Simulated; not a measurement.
# K2Pd2BaNbS3, r2SCAN: a self-consistent calculation at fixed positions

Program: an electronic-structure code (development build), plane waves with its own PAW datasets. The cell is a stack of two films. It was generated, and needn't be a real material.

## Input

Lengths are in Å, energies in eV and positions fractional. Keys for the starting density, mixing and convergence are left out.

```yaml
crystal:
  lattice:
    - [4.421532, 0.035539, -0.059955]
    - [0.039371, 4.909846, -0.085361]
    - [-0.140576, -0.180665, 10.370363]
  atoms:
    - { symbol: K, position: [0.186805, 0.573424, 0.110918] }
    - { symbol: K, position: [0.161812, 0.033216, 0.346603] }
    - { symbol: Pd, position: [0.684212, 0.59483, 0.355548] }
    - { symbol: Pd, position: [0.641925, 0.096114, 0.113359] }
    - { symbol: Ba, position: [0.275558, 0.95312, 0.838162] }
    - { symbol: Nb, position: [0.732162, 0.40274, 0.62778] }
    - { symbol: S, position: [0.810804, 0.931571, 0.588136] }
    - { symbol: S, position: [0.743145, 0.406774, 0.83978] }
    - { symbol: S, position: [0.250311, 0.402009, 0.614912] }
kpoints:
  mp_grid: { grid: [4, 4, 2], shift: [0.0, 0.0, 0.5] }
magnetization:
  spin_polarized: false
scf:
  occupations: { method: gaussian, width: 0.0401 }
  lower_state_search: "off"
hamiltonian:
  pseudopotentials: { kind: paw }
  xc: r2scan
basis:
  ecutwfc: 500
```

## Result

- Free energy: -30307.0952 eV per cell, -3367.4550 eV per atom (its zero depends on the PAW datasets)
- Energy extrapolated to zero smearing: -30307.0924 eV per cell
- Valence electrons: 95
- k-points at the start of the run: 16
- Spin: not polarised

Electrons near each atom are the smooth valence density's integral over a sphere (radii in Å: K 1.40, Pd 1.40, Ba 1.40, Nb 1.40, S 1.32). The spheres may overlap, only waves up to 11 Å⁻¹ are summed, and the values aren't ionic charges.

| Atom | Electrons |
|---|---|
| K 1 | 7.88 |
| K 2 | 7.89 |
| Pd 3 | 17.11 |
| Pd 4 | 17.16 |
| Ba 5 | 7.35 |
| Nb 6 | 11.87 |
| S 7 | 5.43 |
| S 8 | 5.54 |
| S 9 | 5.77 |

Long-wave Fourier components of the smooth valence density, as its integral over the cell times exp(-iG·r), in electrons:

| h k l | d, Å | Re | Im |
|---|---|---|---|
| 0 0 1 | 10.363 | -5.68 | -9.61 |
| 0 0 2 | 5.181 | -5.41 | -9.49 |
| 0 1 0 | 4.907 | -4.75 | -5.57 |
| 0 1 -1 | 4.495 | 7.25 | -0.86 |
| 1 0 0 | 4.420 | -9.82 | 20.8 |
| 0 1 1 | 4.377 | 20.8 | -8.59 |
| 1 0 -1 | 4.105 | -9.29 | -13.1 |
| 1 0 1 | 4.027 | 0.52 | -2.49 |
| 0 1 -2 | 3.626 | 17.8 | 2.07 |
| 0 1 2 | 3.503 | -13.5 | -4.61 |
| 0 0 3 | 3.454 | 7.99 | -10.7 |
| 1 0 -2 | 3.408 | -5.34 | -2.33 |
| 1 0 2 | 3.319 | 5.83 | 3.11 |
| 1 1 0 | 3.309 | 4.35 | -5.96 |

This state isn't known to be the ground state.
